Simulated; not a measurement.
# Re2Mn2Hg8, PBE: a self-consistent calculation at fixed positions

Program: an electronic-structure code (development build), plane waves with its own PAW datasets. The cell is a known structure type with other elements put in, then strained and with its atoms displaced. It was generated, and needn't be a real material.

## Input

Lengths are in Å, energies in eV and positions fractional. Keys for the starting density, mixing and convergence are left out.

```yaml
crystal:
  lattice:
    - [6.458879, -0.022049, 0.018393]
    - [-0.025858, 7.436363, 0.023757]
    - [-0.30983, 0.02253, 6.666413]
  atoms:
    - { symbol: Re, position: [0.996648, 0.168161, 0.249061] }
    - { symbol: Re, position: [0.014606, 0.826298, 0.753335] }
    - { symbol: Mn, position: [0.501951, 0.694712, 0.244011] }
    - { symbol: Mn, position: [0.489718, 0.324636, 0.749086] }
    - { symbol: Hg, position: [0.208982, 0.097638, 0.93711] }
    - { symbol: Hg, position: [0.778901, 0.094161, 0.543211] }
    - { symbol: Hg, position: [0.798578, 0.88947, 0.057987] }
    - { symbol: Hg, position: [0.220827, 0.896727, 0.427245] }
    - { symbol: Hg, position: [0.258739, 0.379062, 0.400893] }
    - { symbol: Hg, position: [0.749756, 0.377392, 0.116962] }
    - { symbol: Hg, position: [0.722228, 0.628478, 0.610169] }
    - { symbol: Hg, position: [0.257407, 0.627669, 0.888604] }
kpoints:
  mp_grid: { grid: [3, 3, 3], shift: [0.5, 0.0, 0.5] }
magnetization:
  spin_polarized: false
scf:
  occupations: { method: fermi_dirac }
  lower_state_search: "off"
hamiltonian:
  pseudopotentials: { kind: paw }
  xc: pbe
basis:
  ecutwfc: 420
```

## Result

- Free energy: -140023.4386 eV per cell, -11668.6199 eV per atom (its zero depends on the PAW datasets)
- Energy extrapolated to zero smearing: -140022.9762 eV per cell
- Valence electrons: 220
- k-points at the start of the run: 14
- Spin: not polarised

Electrons near each atom are the smooth valence density's integral over a sphere (radii in Å: Re 1.40, Mn 1.40, Hg 1.40). The spheres may overlap, only waves up to 11 Å⁻¹ are summed, and the values aren't ionic charges.

| Atom | Electrons |
|---|---|
| Re 1 | 13.85 |
| Re 2 | 13.84 |
| Mn 3 | 14.02 |
| Mn 4 | 13.98 |
| Hg 5 | 18.68 |
| Hg 6 | 18.64 |
| Hg 7 | 18.68 |
| Hg 8 | 18.65 |
| Hg 9 | 18.64 |
| Hg 10 | 18.70 |
| Hg 11 | 18.62 |
| Hg 12 | 18.78 |

Long-wave Fourier components of the smooth valence density, as its integral over the cell times exp(-iG·r), in electrons:

| h k l | d, Å | Re | Im |
|---|---|---|---|
| 0 1 0 | 7.436 | 8.76 | 3.95 |
| 0 0 1 | 6.667 | -0.62 | -2.08 |
| 1 0 0 | 6.453 | 10.2 | -2.09 |
| 0 1 1 | 4.980 | -12.4 | -0.71 |
| 0 1 -1 | 4.948 | 12.9 | 5.34 |
| 1 -1 0 | 4.890 | 36.5 | 1.43 |
| 1 1 0 | 4.858 | 36.6 | -1.72 |
| 1 0 -1 | 4.741 | 0.92 | 1.86 |
| 1 0 1 | 4.539 | 9.16 | -2.98 |
| 1 -1 -1 | 4.015 | -34.1 | -8.04 |
| 1 1 -1 | 3.981 | 37.3 | -1.24 |
| 1 -1 1 | 3.875 | 34.2 | 0.33 |
| 1 1 1 | 3.874 | -34.5 | -2.69 |
| 0 2 0 | 3.718 | -9.72 | 2.71 |

This state isn't known to be the ground state.
